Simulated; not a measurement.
# Be4As4NaScO2, r2SCAN: a self-consistent calculation at fixed positions

Program: an electronic-structure code (development build), plane waves with its own PAW datasets. The cell is a stack of two films. It was generated, and needn't be a real material.

## Input

Lengths are in Å, energies in eV and positions fractional. Keys for the starting density, mixing and convergence are left out.

```yaml
crystal:
  lattice:
    - [5.985384, -0.002567, -0.005993]
    - [-0.449747, -3.170943, -0.001775]
    - [-0.008787, 0.006169, 8.775278]
  atoms:
    - { symbol: Be, position: [0.131416, 0.638856, 0.163847] }
    - { symbol: Be, position: [0.827683, 0.16487, 0.151237] }
    - { symbol: Be, position: [0.650912, 0.150472, 0.488243] }
    - { symbol: Be, position: [0.323551, 0.638775, 0.485928] }
    - { symbol: As, position: [0.625984, 0.666451, 0.294651] }
    - { symbol: As, position: [0.361879, 0.147991, 0.032087] }
    - { symbol: As, position: [0.097664, 0.102334, 0.358214] }
    - { symbol: As, position: [0.863512, 0.660448, 0.614749] }
    - { symbol: Na, position: [0.943385, 0.08838, 0.878774] }
    - { symbol: Sc, position: [0.47407, 0.322818, 0.737841] }
    - { symbol: O, position: [0.273319, 0.708836, 0.789077] }
    - { symbol: O, position: [0.635733, 0.435952, 0.96688] }
kpoints:
  mp_grid: { grid: [3, 6, 2], shift: [0.0, 0.5, 0.5] }
magnetization:
  spin_polarized: false
scf:
  occupations: { method: gaussian, width: 0.1809 }
  lower_state_search: "off"
hamiltonian:
  pseudopotentials: { kind: paw }
  xc: r2scan
basis:
  ecutwfc: 500
```

## Result

- Free energy: -24595.2455 eV per cell, -2049.6038 eV per atom (its zero depends on the PAW datasets)
- Energy extrapolated to zero smearing: -24595.2130 eV per cell
- Valence electrons: 100
- k-points at the start of the run: 18
- Spin: not polarised

Electrons near each atom are the smooth valence density's integral over a sphere (radii in Å: Be 1.31, As 1.40, Na 1.40, Sc 1.40, O 0.95). The spheres may overlap, only waves up to 11 Å⁻¹ are summed, and the values aren't ionic charges.

| Atom | Electrons |
|---|---|
| Be 1 | 1.98 |
| Be 2 | 1.79 |
| Be 3 | 2.15 |
| Be 4 | 1.74 |
| As 5 | 14.17 |
| As 6 | 14.27 |
| As 7 | 14.16 |
| As 8 | 14.15 |
| Na 9 | 8.43 |
| Sc 10 | 10.07 |
| O 11 | 5.67 |
| O 12 | 5.67 |

Long-wave Fourier components of the smooth valence density, as its integral over the cell times exp(-iG·r), in electrons:

| h k l | d, Å | Re | Im |
|---|---|---|---|
| 0 0 1 | 8.775 | 1.31 | 1.55 |
| 1 0 0 | 5.926 | -4.13 | 1.82 |
| 1 0 -1 | 4.916 | -12.5 | -11.3 |
| 1 0 1 | 4.906 | -15.2 | -8.04 |
| 0 0 2 | 4.388 | -6.42 | 10.8 |
| 1 0 -2 | 3.530 | -2.55 | -8.51 |
| 1 0 2 | 3.523 | 8.24 | 2.35 |
| 0 1 0 | 3.171 | 0.92 | -3.57 |
| 0 1 -1 | 2.984 | 5.49 | -8.51 |
| 0 1 1 | 2.981 | 6.74 | -22.4 |
| 1 -1 0 | 2.975 | 28.3 | -18.0 |
| 2 0 0 | 2.963 | 5.38 | 3.28 |
| 0 0 3 | 2.925 | 25.5 | 2.64 |
| 1 -1 1 | 2.817 | 2.35 | -14.3 |

This state isn't known to be the ground state.
